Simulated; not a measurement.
# DyRu3B2, PBE: a self-consistent calculation at fixed positions

Program: an electronic-structure code (development build), plane waves with its own PAW datasets. The cell is strained, with displaced atoms. It was generated, and needn't be a real material.

## Input

Lengths are in Å, energies in eV and positions fractional. Keys for the starting density, mixing and convergence are left out.

```yaml
crystal:
  lattice:
    - [5.458752, -0.020422, 0.041626]
    - [-2.747062, 4.687596, -0.032377]
    - [0.02285, -0.00733, 2.985516]
  atoms:
    - { symbol: Dy, position: [0.986387, 0.992375, 0.945932] }
    - { symbol: Ru, position: [0.476681, 0.985537, 0.500956] }
    - { symbol: Ru, position: [0.524106, 0.475365, 0.511587] }
    - { symbol: Ru, position: [0.012583, 0.511052, 0.473581] }
    - { symbol: B, position: [0.329673, 0.667931, 0.020932] }
    - { symbol: B, position: [0.666778, 0.33196, 0.01185] }
kpoints:
  mp_grid: { grid: [4, 4, 6], shift: [0.0, 0.0, 0.5] }
magnetization:
  spin_polarized: false
scf:
  occupations: { method: fermi_dirac }
  lower_state_search: "off"
hamiltonian:
  pseudopotentials: { kind: paw }
  xc: pbe
basis:
  ecutwfc: 420
```

## Result

- Free energy: -28551.4571 eV per cell, -4758.5762 eV per atom (its zero depends on the PAW datasets)
- Energy extrapolated to zero smearing: -28551.0856 eV per cell
- Valence electrons: 74
- k-points at the start of the run: 48
- Spin: not polarised

Electrons near each atom are the smooth valence density's integral over a sphere (radii in Å: Dy 1.40, Ru 1.40, B 1.15). The spheres may overlap, only waves up to 11 Å⁻¹ are summed, and the values aren't ionic charges.

| Atom | Electrons |
|---|---|
| Dy 1 | 18.06 |
| Ru 2 | 15.69 |
| Ru 3 | 15.69 |
| Ru 4 | 15.69 |
| B 5 | 3.28 |
| B 6 | 3.44 |

Long-wave Fourier components of the smooth valence density, as its integral over the cell times exp(-iG·r), in electrons:

| h k l | d, Å | Re | Im |
|---|---|---|---|
| 1 -1 0 | 4.730 | 0.41 | -3.93 |
| 1 0 0 | 4.699 | 1.33 | 0.41 |
| 0 1 0 | 4.677 | 1.24 | 0.85 |
| 0 0 1 | 2.985 | -14.0 | 3.07 |
| 2 -1 0 | 2.729 | 5.89 | 8.03 |
| 1 -2 0 | 2.716 | 6.09 | 4.73 |
| 1 1 0 | 2.699 | 5.38 | 0.85 |
| 1 -1 1 | 2.542 | 17.9 | 8.91 |
| 1 0 1 | 2.532 | 16.8 | 3.31 |
| 0 1 -1 | 2.522 | 17.1 | -4.17 |
| 0 1 1 | 2.511 | 17.2 | 5.01 |
| 1 0 -1 | 2.508 | 17.8 | -0.34 |
| 1 -1 -1 | 2.507 | 17.4 | -2.47 |
| 2 -2 0 | 2.365 | 30.2 | -2.96 |

This state isn't known to be the ground state.
